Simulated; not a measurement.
# Pd2SnTm, HSE06: a self-consistent calculation at fixed positions

Program: an electronic-structure code (development build), plane waves with its own PAW datasets. The cell matches entry 1538600 of the Crystallography Open Database, at 0.997 times its volume per atom.

## Input

Lengths are in Å, energies in eV and positions fractional. Keys for the starting density, mixing and convergence are left out.

```yaml
crystal:
  lattice:
    - [0.0, 3.33030576, 3.33030576]
    - [3.33030576, 0.0, 3.33030576]
    - [3.33030576, 3.33030576, 0.0]
  atoms:
    - { symbol: Pd, position: [0.25, 0.25, 0.25], spin: 1.0 }
    - { symbol: Pd, position: [0.75, 0.75, 0.75], spin: 1.0 }
    - { symbol: Sn, position: [0.0, 0.0, 0.0] }
    - { symbol: Tm, position: [0.5, 0.5, 0.5], spin: 2.0 }
kpoints:
  mp_grid: { grid: [3, 3, 3], shift: [0, 0, 0] }
magnetization:
  spin_polarized: true
scf:
  occupations: { method: fermi_dirac }
hamiltonian:
  pseudopotentials: { kind: paw }
  xc: hse06
basis:
  ecutwfc: 420
```

## Result

The hybrid ran on the mesh above. Its free energy and density were then corrected to a 5×5×5 mesh, by adding the change that a PBE run showed between the two meshes.

- Free energy: -32893.4654 eV per cell, -8223.3663 eV per atom (its zero depends on the PAW datasets)
- Valence electrons: 73
- Spin: collinear
- Total spin moment of the cell: about 2.4 μB

Electrons near each atom are the smooth valence density's integral over a sphere (radii in Å: Pd 1.40, Sn 1.40, Tm 1.40). The spheres may overlap, only waves up to 11 Å⁻¹ are summed, and the values aren't ionic charges. The spin moments are the program's own, from other spheres that don't overlap.

| Atom | Electrons | Spin moment, μB |
|---|---|---|
| Pd 1 | 17.40 | 0.04 |
| Pd 2 | 17.40 | 0.04 |
| Sn 3 | 12.30 | 0.02 |
| Tm 4 | 20.74 | 2.06 |

Long-wave Fourier components of the smooth valence density, as its integral over the cell times exp(-iG·r), in electrons:

| h k l | d, Å | Re | Im |
|---|---|---|---|
| 0 1 0 | 3.845 | -7.82 | 0.00 |
| 1 0 0 | 3.845 | -7.82 | 0.00 |
| 1 1 1 | 3.845 | -7.82 | 0.00 |
| 0 0 1 | 3.845 | -7.82 | 0.00 |
| 0 1 1 | 3.330 | 0.04 | 0.00 |
| 1 0 1 | 3.330 | 0.04 | 0.00 |
| 1 1 0 | 3.330 | 0.05 | 0.00 |
| 1 -1 0 | 2.355 | 37.9 | 0.00 |
| 0 1 -1 | 2.355 | 38.0 | 0.00 |
| 1 0 -1 | 2.355 | 38.0 | 0.00 |
| 1 1 2 | 2.355 | 38.0 | 0.00 |
| 1 2 1 | 2.355 | 38.0 | 0.00 |
| 2 1 1 | 2.355 | 38.0 | 0.00 |
| 0 2 1 | 2.008 | -6.21 | 0.00 |

This state isn't known to be the ground state. A hybrid can settle in a wrong state on a partly filled d or f shell, so these values are doubtful.
